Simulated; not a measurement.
# BiGeS2, r2SCAN with spin-orbit coupling: a self-consistent calculation at fixed positions

Program: an electronic-structure code (development build), plane waves with its own PAW datasets. The cell is a known structure type with other elements put in, at an estimated volume. It was generated, and needn't be a real material.

## Input

Lengths are in Å, energies in eV and positions fractional. Keys for the starting density, mixing and convergence are left out.

```yaml
crystal:
  lattice:
    - [3.832539, 0.0, 0.0]
    - [-1.91627, 3.31908, 0.0]
    - [-1.91627, 1.106357, 6.898916]
  atoms:
    - { symbol: Bi, position: [0.5, 0.5, 0.5] }
    - { symbol: Ge, position: [0.0, 0.0, 0.0] }
    - { symbol: S, position: [0.23852, 0.76148, 0.71556] }
    - { symbol: S, position: [0.76148, 0.23852, 0.28444] }
kpoints:
  mp_grid: { grid: [6, 6, 3], shift: [0.5, 0.5, 0.0] }
magnetization:
  noncollinear: true
  spin_orbit: true
scf:
  occupations: { method: cold, width: 0.0181 }
hamiltonian:
  pseudopotentials: { kind: paw_fr }
  xc: r2scan
basis:
  ecutwfc: 500
```

## Result

- Free energy: -18487.6106 eV per cell, -4621.9027 eV per atom (its zero depends on the PAW datasets)
- Energy extrapolated to zero smearing: -18487.6106 eV per cell
- Valence electrons: 41
- k-points at the start of the run: 33
- Spin: spinor wavefunctions, with every site's spin moment under 0.01 μB

Electrons near each atom are the smooth valence density's integral over a sphere (radii in Å: Bi 1.40, Ge 1.40, S 1.32). The spheres may overlap, only waves up to 11 Å⁻¹ are summed, and the values aren't ionic charges.

| Atom | Electrons |
|---|---|
| Bi 1 | 12.91 |
| Ge 2 | 12.39 |
| S 3 | 5.36 |
| S 4 | 5.36 |

Long-wave Fourier components of the smooth valence density, as its integral over the cell times exp(-iG·r), in electrons:

| h k l | d, Å | Re | Im |
|---|---|---|---|
| 0 0 1 | 6.899 | -2.37 | 0.00 |
| 0 0 2 | 3.450 | 13.4 | 0.00 |
| 0 1 0 | 3.277 | 1.86 | 0.00 |
| 1 0 0 | 3.277 | 1.86 | 0.00 |
| 1 -1 -1 | 3.277 | 1.85 | 0.00 |
| 0 1 1 | 3.160 | 12.5 | 0.00 |
| 1 0 -1 | 3.160 | 12.5 | 0.00 |
| 1 -1 0 | 3.160 | 12.4 | 0.00 |
| 0 1 -1 | 2.794 | 20.9 | 0.00 |
| 1 -1 -2 | 2.794 | 20.9 | 0.00 |
| 1 0 1 | 2.794 | 20.9 | 0.00 |
| 0 1 2 | 2.589 | 3.52 | 0.00 |
| 1 0 -2 | 2.589 | 3.52 | 0.00 |
| 1 -1 1 | 2.589 | 3.52 | 0.00 |

This state isn't known to be the ground state.
